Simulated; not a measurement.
# Bi2Cd2I2Se4, a composed functional: a self-consistent calculation at fixed positions

Program: an electronic-structure code (development build), plane waves with its own PAW datasets. The cell matches entry 4001496 of the Crystallography Open Database, at 1.000 times its volume per atom.

## Input

Lengths are in Å, energies in eV and positions fractional. Keys for the starting density, mixing and convergence are left out.

```yaml
crystal:
  lattice:
    - [0.0, 4.191898, 0.0]
    - [6.829334, -2.095949, 0.0]
    - [0.156546, 0.0, -10.191553]
  atoms:
    - { symbol: Bi, position: [0.28679, 0.57358, 0.31286] }
    - { symbol: Bi, position: [0.71321, 0.42642, 0.68714] }
    - { symbol: Cd, position: [0.0, 0.0, 0.5] }
    - { symbol: Cd, position: [0.0, 0.0, 0.0] }
    - { symbol: I, position: [0.36088, 0.72176, 0.9234] }
    - { symbol: I, position: [0.63912, 0.27824, 0.0766] }
    - { symbol: Se, position: [0.92128, 0.84256, 0.25835] }
    - { symbol: Se, position: [0.07872, 0.15744, 0.74165] }
    - { symbol: Se, position: [0.35803, 0.71606, 0.55798] }
    - { symbol: Se, position: [0.64197, 0.28394, 0.44202] }
kpoints:
  mp_grid: { grid: [3, 2, 1], shift: [0, 0, 0] }
magnetization:
  spin_polarized: false
scf:
  occupations: { method: fermi_dirac }
hamiltonian:
  pseudopotentials: { kind: paw }
  xc: { preset: r2scan0, exx: 0.38 }
basis:
  ecutwfc: 500
```

## Result

The hybrid ran on the mesh above. Its free energy and density were then corrected to a 5×3×2 mesh, by adding the change that an r2SCAN run showed between the two meshes.

- Free energy: -78320.7092 eV per cell, -7832.0709 eV per atom (its zero depends on the PAW datasets)
- Valence electrons: 168
- k-points at the start of the run: 4
- Spin: not polarised

Electrons near each atom are the smooth valence density's integral over a sphere (radii in Å: Bi 1.40, Cd 1.40, I 1.40, Se 1.40). The spheres may overlap, only waves up to 11 Å⁻¹ are summed, and the values aren't ionic charges.

| Atom | Electrons |
|---|---|
| Bi 1 | 12.60 |
| Bi 2 | 12.60 |
| Cd 3 | 18.57 |
| Cd 4 | 18.55 |
| I 5 | 15.14 |
| I 6 | 15.14 |
| Se 7 | 15.04 |
| Se 8 | 15.04 |
| Se 9 | 15.03 |
| Se 10 | 15.03 |

Long-wave Fourier components of the smooth valence density, as its integral over the cell times exp(-iG·r), in electrons:

| h k l | d, Å | Re | Im |
|---|---|---|---|
| 0 0 1 | 10.192 | -12.5 | 0.00 |
| 0 1 0 | 6.829 | 18.1 | 0.00 |
| 0 1 1 | 5.714 | 19.1 | 0.00 |
| 0 1 -1 | 5.633 | -1.98 | 0.00 |
| 0 0 2 | 5.096 | 27.0 | 0.00 |
| 0 1 2 | 4.114 | 11.4 | 0.00 |
| 0 1 -2 | 4.054 | 35.8 | 0.00 |
| 1 0 0 | 4.007 | 17.1 | 0.00 |
| 1 -1 0 | 4.007 | 17.1 | 0.00 |
| 1 0 1 | 3.735 | 11.3 | 0.00 |
| 1 -1 -1 | 3.735 | 11.3 | 0.00 |
| 1 0 -1 | 3.724 | -8.57 | 0.00 |
| 1 -1 1 | 3.724 | -8.57 | 0.00 |
| 0 2 0 | 3.414 | -12.2 | 0.00 |

This state isn't known to be the ground state.
